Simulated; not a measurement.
# GeCs2F6, BLYP: a self-consistent calculation at fixed positions

Program: an electronic-structure code (development build), plane waves with its own PAW datasets. The cell is strained, with displaced atoms. It was generated, and needn't be a real material.

## Input

Lengths are in Å, energies in eV and positions fractional. Keys for the starting density, mixing and convergence are left out.

```yaml
crystal:
  lattice:
    - [-0.103167, 4.459552, 4.442009]
    - [4.459718, -0.065107, 4.40395]
    - [4.4455, 4.407275, -0.05089]
  atoms:
    - { symbol: Ge, position: [0.000984, 0.997159, 0.005542] }
    - { symbol: Cs, position: [0.254264, 0.249024, 0.249931] }
    - { symbol: Cs, position: [0.749179, 0.744353, 0.751263] }
    - { symbol: F, position: [0.806816, 0.19285, 0.19929] }
    - { symbol: F, position: [0.210806, 0.798195, 0.204465] }
    - { symbol: F, position: [0.209906, 0.781673, 0.801889] }
    - { symbol: F, position: [0.793413, 0.201938, 0.797095] }
    - { symbol: F, position: [0.196982, 0.206307, 0.79724] }
    - { symbol: F, position: [0.796186, 0.798825, 0.208263] }
kpoints:
  mp_grid: { grid: [4, 4, 4], shift: [0.0, 0.5, 0.0] }
magnetization:
  spin_polarized: false
scf:
  occupations: { method: fermi_dirac, width: 0.021 }
  lower_state_search: "off"
hamiltonian:
  pseudopotentials: { kind: paw }
  xc: blyp
basis:
  ecutwfc: 420
```

## Result

- Free energy: -20556.9333 eV per cell, -2284.1037 eV per atom (its zero depends on the PAW datasets)
- Energy extrapolated to zero smearing: -20556.9333 eV per cell
- Valence electrons: 74
- k-points at the start of the run: 32
- Spin: not polarised

Electrons near each atom are the smooth valence density's integral over a sphere (radii in Å: Ge 1.40, Cs 1.40, F 0.96). The spheres may overlap, only waves up to 11 Å⁻¹ are summed, and the values aren't ionic charges.

| Atom | Electrons |
|---|---|
| Ge 1 | 15.08 |
| Cs 2 | 6.68 |
| Cs 3 | 6.68 |
| F 4 | 6.78 |
| F 5 | 6.73 |
| F 6 | 6.71 |
| F 7 | 6.72 |
| F 8 | 6.74 |
| F 9 | 6.75 |

Long-wave Fourier components of the smooth valence density, as its integral over the cell times exp(-iG·r), in electrons:

| h k l | d, Å | Re | Im |
|---|---|---|---|
| 1 0 0 | 5.238 | 22.8 | -0.25 |
| 0 1 0 | 5.180 | 22.7 | 0.44 |
| 0 0 1 | 5.158 | 23.2 | -0.47 |
| 1 1 1 | 5.080 | 23.0 | -0.26 |
| 0 1 1 | 4.502 | 15.6 | -1.66 |
| 1 0 1 | 4.465 | 15.2 | -0.77 |
| 1 1 0 | 4.448 | 15.6 | 0.14 |
| 1 -1 0 | 3.213 | 8.87 | 1.36 |
| 1 0 -1 | 3.196 | 9.22 | 0.22 |
| 0 1 -1 | 3.156 | 8.63 | 1.56 |
| 2 1 1 | 3.146 | 8.55 | -0.41 |
| 1 2 1 | 3.133 | 8.81 | -0.81 |
| 1 1 2 | 3.130 | 8.54 | -0.83 |
| 1 -1 -1 | 2.744 | 6.72 | 1.31 |

This state isn't known to be the ground state.
